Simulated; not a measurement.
# TiPd3, PBE +U: a self-consistent calculation at fixed positions

Program: an electronic-structure code (development build), plane waves with its own PAW datasets. The cell is a known structure type with other elements put in, at an estimated volume. It was generated, and needn't be a real material.

## Input

Lengths are in Å, energies in eV and positions fractional. Keys for the starting density, mixing and convergence are left out.

```yaml
crystal:
  lattice:
    - [3.956385, 0.0, 0.0]
    - [0.0, 3.956385, 0.0]
    - [0.0, 0.0, 3.956385]
  atoms:
    - { symbol: Ti, position: [0.0, 0.0, 0.0] }
    - { symbol: Pd, position: [0.0, 0.5, 0.5] }
    - { symbol: Pd, position: [0.5, 0.0, 0.5] }
    - { symbol: Pd, position: [0.5, 0.5, 0.0] }
kpoints:
  mp_grid: { grid: [5, 5, 5], shift: [0.0, 0.0, 0.0] }
magnetization:
  spin_polarized: false
scf:
  occupations: { method: fermi_dirac, width: 0.0928 }
  lower_state_search: "off"
hamiltonian:
  pseudopotentials: { kind: paw }
  xc: pbe
  hubbard:
    projectors: all-electron-ortho-atomic
    sites:
      - { species: Pd, l: d, u: 4.39, j: 0.59 }
      - { species: Ti, l: d, u: 2.14, j: 0.48 }
basis:
  ecutwfc: 420
```

## Result

- Free energy: -23416.1797 eV per cell, -5854.0449 eV per atom (its zero depends on the PAW datasets)
- Energy extrapolated to zero smearing: -23416.1517 eV per cell
- Valence electrons: 66
- k-points at the start of the run: 10
- Spin: not polarised

Electrons near each atom are the smooth valence density's integral over a sphere (radii in Å: Ti 1.40, Pd 1.40). The spheres may overlap, only waves up to 11 Å⁻¹ are summed, and the values aren't ionic charges.

| Atom | Electrons |
|---|---|
| Ti 1 | 10.67 |
| Pd 2 | 17.46 |
| Pd 3 | 17.46 |
| Pd 4 | 17.46 |

Eigenvalues of the Hubbard occupation matrices (for one spin):

- Ti 1 3d: 0.18 0.18 0.33 0.33 0.33
- Pd 2 4d: 0.94 0.95 0.96 0.96 0.96
- Pd 3 4d: 0.94 0.95 0.96 0.96 0.96
- Pd 4 4d: 0.94 0.95 0.96 0.96 0.96

Long-wave Fourier components of the smooth valence density, as its integral over the cell times exp(-iG·r), in electrons:

| h k l | d, Å | Re | Im |
|---|---|---|---|
| 0 0 1 | 3.956 | -5.34 | 0.00 |
| 0 1 0 | 3.956 | -5.34 | 0.00 |
| 1 0 0 | 3.956 | -5.34 | 0.00 |
| 0 1 1 | 2.798 | -4.26 | 0.00 |
| 0 1 -1 | 2.798 | -4.26 | 0.00 |
| 1 0 1 | 2.798 | -4.26 | 0.00 |
| 1 0 -1 | 2.798 | -4.26 | 0.00 |
| 1 1 0 | 2.798 | -4.26 | 0.00 |
| 1 -1 0 | 2.798 | -4.26 | 0.00 |
| 1 1 1 | 2.284 | 32.2 | 0.00 |
| 1 1 -1 | 2.284 | 32.2 | 0.00 |
| 1 -1 1 | 2.284 | 32.2 | 0.00 |
| 1 -1 -1 | 2.284 | 32.2 | 0.00 |
| 0 0 2 | 1.978 | 26.5 | 0.00 |

This state isn't known to be the ground state.
